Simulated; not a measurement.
# F6Rh2, PBE: a self-consistent calculation at fixed positions

Program: an electronic-structure code (development build), plane waves with its own PAW datasets. The cell matches entry 2310599 of the Crystallography Open Database, at 0.999 times its volume per atom.

## Input

Lengths are in Å, energies in eV and positions fractional. Keys for the starting density, mixing and convergence are left out.

```yaml
crystal:
  lattice:
    - [2.228318, -1.594145, -4.030137]
    - [0.0, 2.739827, -4.030137]
    - [3.100529, 1.594145, 4.030137]
  atoms:
    - { symbol: F, position: [0.917, 0.583, 0.75] }
    - { symbol: F, position: [0.25, 0.917, 0.75] }
    - { symbol: F, position: [0.583, 0.25, 0.75] }
    - { symbol: F, position: [0.083, 0.417, 0.25] }
    - { symbol: F, position: [0.75, 0.083, 0.25] }
    - { symbol: F, position: [0.417, 0.75, 0.25] }
    - { symbol: Rh, position: [0.0, 0.0, 0.0] }
    - { symbol: Rh, position: [0.5, 0.5, 0.5] }
kpoints:
  mp_grid: { grid: [5, 5, 4], shift: [0.5, 0.5, 0.5] }
magnetization:
  spin_polarized: false
scf:
  occupations: { method: fermi_dirac }
  lower_state_search: "off"
hamiltonian:
  pseudopotentials: { kind: paw }
  xc: pbe
basis:
  ecutwfc: 420
```

## Result

- Free energy: -17651.4520 eV per cell, -2206.4315 eV per atom (its zero depends on the PAW datasets)
- Energy extrapolated to zero smearing: -17651.4491 eV per cell
- Valence electrons: 76
- k-points at the start of the run: 30
- Spin: not polarised

Electrons near each atom are the smooth valence density's integral over a sphere (radii in Å: F 0.96, Rh 1.40). The spheres may overlap, only waves up to 11 Å⁻¹ are summed, and the values aren't ionic charges.

| Atom | Electrons |
|---|---|
| F 1 | 6.71 |
| F 2 | 6.71 |
| F 3 | 6.71 |
| F 4 | 6.71 |
| F 5 | 6.71 |
| F 6 | 6.71 |
| Rh 7 | 16.60 |
| Rh 8 | 16.60 |

Long-wave Fourier components of the smooth valence density, as its integral over the cell times exp(-iG·r), in electrons:

| h k l | d, Å | Re | Im |
|---|---|---|---|
| 1 0 -1 | 3.584 | 23.6 | 0.00 |
| 0 1 -1 | 3.584 | 23.6 | 0.00 |
| 1 1 0 | 3.584 | 23.6 | 0.00 |
| 0 1 1 | 2.645 | 18.9 | 0.00 |
| 1 1 -2 | 2.645 | 18.9 | 0.00 |
| 1 0 1 | 2.645 | 18.9 | 0.00 |
| 1 -1 0 | 2.437 | 3.16 | 0.00 |
| 1 2 -1 | 2.437 | 3.16 | 0.00 |
| 2 1 -1 | 2.437 | 3.16 | 0.00 |
| 0 0 2 | 2.263 | -10.8 | 0.00 |
| 1 -1 -1 | 2.145 | -22.0 | 0.00 |
| 2 1 -2 | 2.145 | 22.0 | 0.00 |
| 1 2 -2 | 2.145 | -22.0 | 0.00 |
| 1 -1 1 | 2.145 | 22.0 | 0.00 |

This state isn't known to be the ground state.
